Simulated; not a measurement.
# Cd8Cr4Zn2, PBE: a self-consistent calculation at fixed positions

Program: an electronic-structure code (development build), plane waves with its own PAW datasets. The cell is a known structure type with other elements put in, then strained and with its atoms displaced. It was generated, and needn't be a real material.

## Input

Lengths are in Å, energies in eV and positions fractional. Keys for the starting density, mixing and convergence are left out.

```yaml
crystal:
  lattice:
    - [0.0709, 5.532005, 5.331787]
    - [5.627872, 0.060526, 5.342161]
    - [5.407963, 5.32247, 0.280435]
  atoms:
    - { symbol: Cd, position: [0.359884, 0.383456, 0.387716] }
    - { symbol: Cd, position: [0.361998, 0.892708, 0.864098] }
    - { symbol: Cd, position: [0.354892, 0.374106, 0.853926] }
    - { symbol: Cd, position: [0.859747, 0.362529, 0.879742] }
    - { symbol: Cd, position: [0.869195, 0.369841, 0.374204] }
    - { symbol: Cd, position: [0.868232, 0.848308, 0.876618] }
    - { symbol: Cd, position: [0.399052, 0.854091, 0.402313] }
    - { symbol: Cd, position: [0.885059, 0.86852, 0.374647] }
    - { symbol: Cr, position: [0.613435, 0.621958, 0.618525] }
    - { symbol: Cr, position: [0.1467, 0.615595, 0.605136] }
    - { symbol: Cr, position: [0.636591, 0.638603, 0.10497] }
    - { symbol: Cr, position: [0.619723, 0.116502, 0.621156] }
    - { symbol: Zn, position: [0.995139, 0.002745, 0.983193] }
    - { symbol: Zn, position: [0.268787, 0.256103, 0.238719] }
kpoints:
  mp_grid: { grid: [3, 3, 3], shift: [0.0, 0.0, 0.0] }
magnetization:
  spin_polarized: false
scf:
  occupations: { method: fermi_dirac }
  lower_state_search: "off"
hamiltonian:
  pseudopotentials: { kind: paw }
  xc: pbe
basis:
  ecutwfc: 420
```

## Result

- Free energy: -86165.4843 eV per cell, -6154.6775 eV per atom (its zero depends on the PAW datasets)
- Energy extrapolated to zero smearing: -86165.0276 eV per cell
- Valence electrons: 240
- k-points at the start of the run: 14
- Spin: not polarised

Electrons near each atom are the smooth valence density's integral over a sphere (radii in Å: Cd 1.40, Cr 1.40, Zn 1.40). The spheres may overlap, only waves up to 11 Å⁻¹ are summed, and the values aren't ionic charges.

| Atom | Electrons |
|---|---|
| Cd 1 | 18.94 |
| Cd 2 | 18.92 |
| Cd 3 | 18.98 |
| Cd 4 | 18.88 |
| Cd 5 | 18.85 |
| Cd 6 | 18.98 |
| Cd 7 | 18.98 |
| Cd 8 | 18.89 |
| Cr 9 | 13.22 |
| Cr 10 | 13.25 |
| Cr 11 | 13.19 |
| Cr 12 | 13.16 |
| Zn 13 | 11.77 |
| Zn 14 | 11.55 |

Long-wave Fourier components of the smooth valence density, as its integral over the cell times exp(-iG·r), in electrons:

| h k l | d, Å | Re | Im |
|---|---|---|---|
| 1 1 1 | 6.346 | -8.19 | -9.27 |
| 0 1 0 | 6.238 | -9.18 | 9.05 |
| 1 0 0 | 6.227 | -9.01 | 5.59 |
| 0 0 1 | 5.908 | -11.7 | 12.6 |
| 0 1 1 | 5.474 | 4.48 | 0.58 |
| 1 0 1 | 5.390 | 11.8 | 1.87 |
| 1 1 0 | 5.186 | -3.67 | 1.66 |
| 1 -1 0 | 3.899 | 19.5 | 4.42 |
| 1 2 1 | 3.874 | 19.8 | -5.46 |
| 2 1 1 | 3.838 | 16.8 | -6.43 |
| 1 1 2 | 3.785 | 18.8 | -5.23 |
| 1 0 -1 | 3.665 | 18.6 | 8.88 |
| 0 1 -1 | 3.643 | 19.0 | -5.18 |
| 0 2 1 | 3.343 | 16.0 | 22.5 |

This state isn't known to be the ground state.
